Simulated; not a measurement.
# O5B2Cs2Na4, r2SCAN: a self-consistent calculation at fixed positions

Program: an electronic-structure code (development build), plane waves with its own PAW datasets. The cell is a crystal's, with a point defect. It was generated, and needn't be a real material.

## Input

Lengths are in Å, energies in eV and positions fractional. Keys for the starting density, mixing and convergence are left out.

```yaml
crystal:
  lattice:
    - [6.154965, 0.076597, 0.022447]
    - [0.07089, 5.842162, 0.015599]
    - [0.020073, 0.015072, 5.449994]
  atoms:
    - { symbol: O, position: [0.253332, 0.95909, 0.65287] }
    - { symbol: O, position: [0.253915, 0.543254, 0.654654] }
    - { symbol: O, position: [0.759404, 0.46755, 0.350619] }
    - { symbol: B, position: [0.252174, 0.75324, 0.771261] }
    - { symbol: B, position: [0.750159, 0.249075, 0.215998] }
    - { symbol: O, position: [0.24922, 0.758061, 0.025303] }
    - { symbol: O, position: [0.757555, 0.255738, 0.971943] }
    - { symbol: Cs, position: [0.739788, 0.74615, 0.867224] }
    - { symbol: Cs, position: [0.242348, 0.25111, 0.136557] }
    - { symbol: Na, position: [0.481639, 0.747221, 0.360052] }
    - { symbol: Na, position: [0.018767, 0.753066, 0.356276] }
    - { symbol: Na, position: [0.977459, 0.249751, 0.643656] }
    - { symbol: Na, position: [0.520271, 0.243009, 0.636438] }
kpoints:
  mp_grid: { grid: [3, 3, 4], shift: [0.5, 0.5, 0.0] }
magnetization:
  spin_polarized: false
scf:
  occupations: { method: fermi_dirac }
  lower_state_search: "off"
hamiltonian:
  pseudopotentials: { kind: paw }
  xc: r2scan
basis:
  ecutwfc: 500
```

## Result

- Free energy: -20492.1807 eV per cell, -1576.3216 eV per atom (its zero depends on the PAW datasets)
- Energy extrapolated to zero smearing: -20492.1807 eV per cell
- Valence electrons: 90
- k-points at the start of the run: 19
- Spin: not polarised

Electrons near each atom are the smooth valence density's integral over a sphere (radii in Å: O 0.95, B 1.15, Cs 1.40, Na 1.40). The spheres may overlap, only waves up to 11 Å⁻¹ are summed, and the values aren't ionic charges.

| Atom | Electrons |
|---|---|
| O 1 | 5.89 |
| O 2 | 5.86 |
| O 3 | 5.78 |
| B 4 | 5.42 |
| B 5 | 4.19 |
| O 6 | 5.88 |
| O 7 | 5.91 |
| Cs 8 | 6.74 |
| Cs 9 | 6.74 |
| Na 10 | 8.43 |
| Na 11 | 8.42 |
| Na 12 | 8.44 |
| Na 13 | 8.41 |

Long-wave Fourier components of the smooth valence density, as its integral over the cell times exp(-iG·r), in electrons:

| h k l | d, Å | Re | Im |
|---|---|---|---|
| 1 0 0 | 6.154 | 0.22 | -5.38 |
| 0 1 0 | 5.841 | -5.11 | 1.70 |
| 0 0 1 | 5.450 | -9.86 | 4.40 |
| 1 1 0 | 4.289 | 11.8 | -6.57 |
| 1 -1 0 | 4.185 | -12.6 | -4.66 |
| 1 0 1 | 4.095 | 5.41 | 2.02 |
| 1 0 -1 | 4.065 | -4.25 | 3.49 |
| 0 1 1 | 3.995 | 13.8 | 3.32 |
| 0 1 -1 | 3.974 | -8.43 | -4.81 |
| 1 1 1 | 3.385 | -2.06 | 3.17 |
| 1 1 -1 | 3.356 | 4.37 | 0.44 |
| 1 -1 1 | 3.321 | -4.84 | 1.17 |
| 1 -1 -1 | 3.318 | 3.16 | 4.50 |
| 2 0 0 | 3.077 | -6.20 | 0.85 |

This state isn't known to be the ground state.
